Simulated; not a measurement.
# Hg2W4O8, a composed functional: a self-consistent calculation at fixed positions

Program: an electronic-structure code (development build), plane waves with its own PAW datasets. The cell is a known structure type with other elements put in, at an estimated volume. It was generated, and needn't be a real material.

## Input

Lengths are in Å, energies in eV and positions fractional. Keys for the starting density, mixing and convergence are left out.

```yaml
crystal:
  lattice:
    - [0.0, 4.352746, 4.352746]
    - [4.352746, 0.0, 4.352746]
    - [4.352746, 4.352746, 0.0]
  atoms:
    - { symbol: Hg, position: [0.0, 0.0, 0.0] }
    - { symbol: Hg, position: [0.25, 0.25, 0.25] }
    - { symbol: W, position: [0.625, 0.625, 0.625] }
    - { symbol: W, position: [0.125, 0.625, 0.625] }
    - { symbol: W, position: [0.625, 0.625, 0.125] }
    - { symbol: W, position: [0.625, 0.125, 0.625] }
    - { symbol: O, position: [0.376, 0.376, 0.376] }
    - { symbol: O, position: [0.378, 0.874, 0.874] }
    - { symbol: O, position: [0.376, 0.376, 0.872] }
    - { symbol: O, position: [0.874, 0.378, 0.874] }
    - { symbol: O, position: [0.872, 0.376, 0.376] }
    - { symbol: O, position: [0.874, 0.874, 0.874] }
    - { symbol: O, position: [0.376, 0.872, 0.376] }
    - { symbol: O, position: [0.874, 0.874, 0.378] }
kpoints:
  mp_grid: { grid: [4, 4, 4], shift: [0.0, 0.0, 0.0] }
magnetization:
  spin_polarized: false
scf:
  occupations: { method: tetrahedron }
  lower_state_search: "off"
hamiltonian:
  pseudopotentials: { kind: paw }
  xc:
    exchange: { pbe: { weight: 1.0, kappa: 0.629, mu: 0.2062 } }
    correlation: lyp
total_charge: -1
basis:
  ecutwfc: 420
```

## Result

- Free energy: -73425.3588 eV per cell, -5244.6685 eV per atom (its zero depends on the PAW datasets)
- Valence electrons: 145
- k-points at the start of the run: 8
- Spin: not polarised

Electrons near each atom are the smooth valence density's integral over a sphere (radii in Å: Hg 1.40, W 1.40, O 0.95). The spheres may overlap, only waves up to 11 Å⁻¹ are summed, and the values aren't ionic charges.

| Atom | Electrons |
|---|---|
| Hg 1 | 19.83 |
| Hg 2 | 19.83 |
| W 3 | 12.63 |
| W 4 | 12.63 |
| W 5 | 12.63 |
| W 6 | 12.63 |
| O 7 | 5.85 |
| O 8 | 5.85 |
| O 9 | 5.85 |
| O 10 | 5.85 |
| O 11 | 5.85 |
| O 12 | 5.85 |
| O 13 | 5.85 |
| O 14 | 5.85 |

Long-wave Fourier components of the smooth valence density, as its integral over the cell times exp(-iG·r), in electrons:

| h k l | d, Å | Re | Im |
|---|---|---|---|
| 0 0 1 | 5.026 | 1.00 | -1.00 |
| 0 1 0 | 5.026 | 1.00 | -1.00 |
| 1 0 0 | 5.026 | 1.00 | -1.00 |
| 1 1 1 | 5.026 | 1.00 | 1.00 |
| 0 1 -1 | 3.078 | 25.5 | 0.00 |
| 1 0 -1 | 3.078 | 25.5 | 0.00 |
| 1 1 2 | 3.078 | 25.5 | 0.00 |
| 1 2 1 | 3.078 | 25.5 | 0.00 |
| 1 -1 0 | 3.078 | 25.5 | 0.00 |
| 2 1 1 | 3.078 | 25.5 | 0.00 |
| 0 1 2 | 2.625 | 19.8 | 19.8 |
| 0 2 1 | 2.625 | 19.8 | 19.8 |
| 1 0 2 | 2.625 | 19.8 | 19.8 |
| 1 1 -1 | 2.625 | 19.8 | -19.8 |

This state isn't known to be the ground state.
